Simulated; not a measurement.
# B2Re6, PBE: a self-consistent calculation at fixed positions

Program: an electronic-structure code (development build), plane waves with its own PAW datasets. The cell is a slab in vacuum. It was generated, and needn't be a real material.

## Input

Lengths are in Å, energies in eV and positions fractional. Keys for the starting density, mixing and convergence are left out.

```yaml
crystal:
  lattice:
    - [2.812547, 0.0, 0.0]
    - [1.433517, 4.60926, 0.0]
    - [0.0, 0.0, 17.103748]
  atoms:
    - { symbol: B, position: [0.756316, 0.477479, 0.099165] }
    - { symbol: B, position: [0.273565, 0.439283, 0.301893] }
    - { symbol: Re, position: [0.44247, 0.118372, 0.10562] }
    - { symbol: Re, position: [0.552352, 0.801288, 0.316766] }
    - { symbol: Re, position: [0.174514, 0.717443, 0.173113] }
    - { symbol: Re, position: [0.959973, 0.229414, 0.380877] }
    - { symbol: Re, position: [0.812974, 0.25131, 0.24175] }
    - { symbol: Re, position: [0.152877, 0.728623, 0.021948] }
kpoints:
  mp_grid: { grid: [7, 4, 1], shift: [0.5, 0.0, 0.0] }
magnetization:
  spin_polarized: false
scf:
  occupations: { method: fermi_dirac }
  lower_state_search: "off"
hamiltonian:
  pseudopotentials: { kind: paw }
  xc: pbe
basis:
  ecutwfc: 420
```

## Result

- Free energy: -65513.4833 eV per cell, -8189.1854 eV per atom (its zero depends on the PAW datasets)
- Energy extrapolated to zero smearing: -65513.3759 eV per cell
- Valence electrons: 96
- k-points at the start of the run: 15
- Spin: not polarised

Electrons near each atom are the smooth valence density's integral over a sphere (radii in Å: B 1.15, Re 1.40). The spheres may overlap, only waves up to 11 Å⁻¹ are summed, and the values aren't ionic charges.

| Atom | Electrons |
|---|---|
| B 1 | 3.43 |
| B 2 | 4.16 |
| Re 3 | 14.09 |
| Re 4 | 14.00 |
| Re 5 | 14.24 |
| Re 6 | 14.01 |
| Re 7 | 14.60 |
| Re 8 | 13.71 |

Long-wave Fourier components of the smooth valence density, as its integral over the cell times exp(-iG·r), in electrons:

| h k l | d, Å | Re | Im |
|---|---|---|---|
| 0 0 1 | 17.104 | 18.4 | -66.7 |
| 0 0 2 | 8.552 | -14.5 | -6.86 |
| 0 0 3 | 5.701 | 13.1 | -9.51 |
| 0 1 0 | 4.609 | 5.49 | 1.75 |
| 0 1 1 | 4.450 | -2.95 | 9.28 |
| 0 1 -1 | 4.450 | 3.77 | 17.1 |
| 0 0 4 | 4.276 | -6.68 | -11.2 |
| 0 1 2 | 4.057 | 7.19 | 5.33 |
| 0 1 -2 | 4.057 | -6.06 | 6.91 |
| 0 1 3 | 3.584 | -2.92 | -0.02 |
| 0 1 -3 | 3.584 | 4.35 | 11.2 |
| 0 0 5 | 3.421 | 2.80 | 3.66 |
| 0 1 4 | 3.135 | -2.35 | 4.39 |
| 0 1 -4 | 3.135 | -10.9 | 12.8 |

This state isn't known to be the ground state.
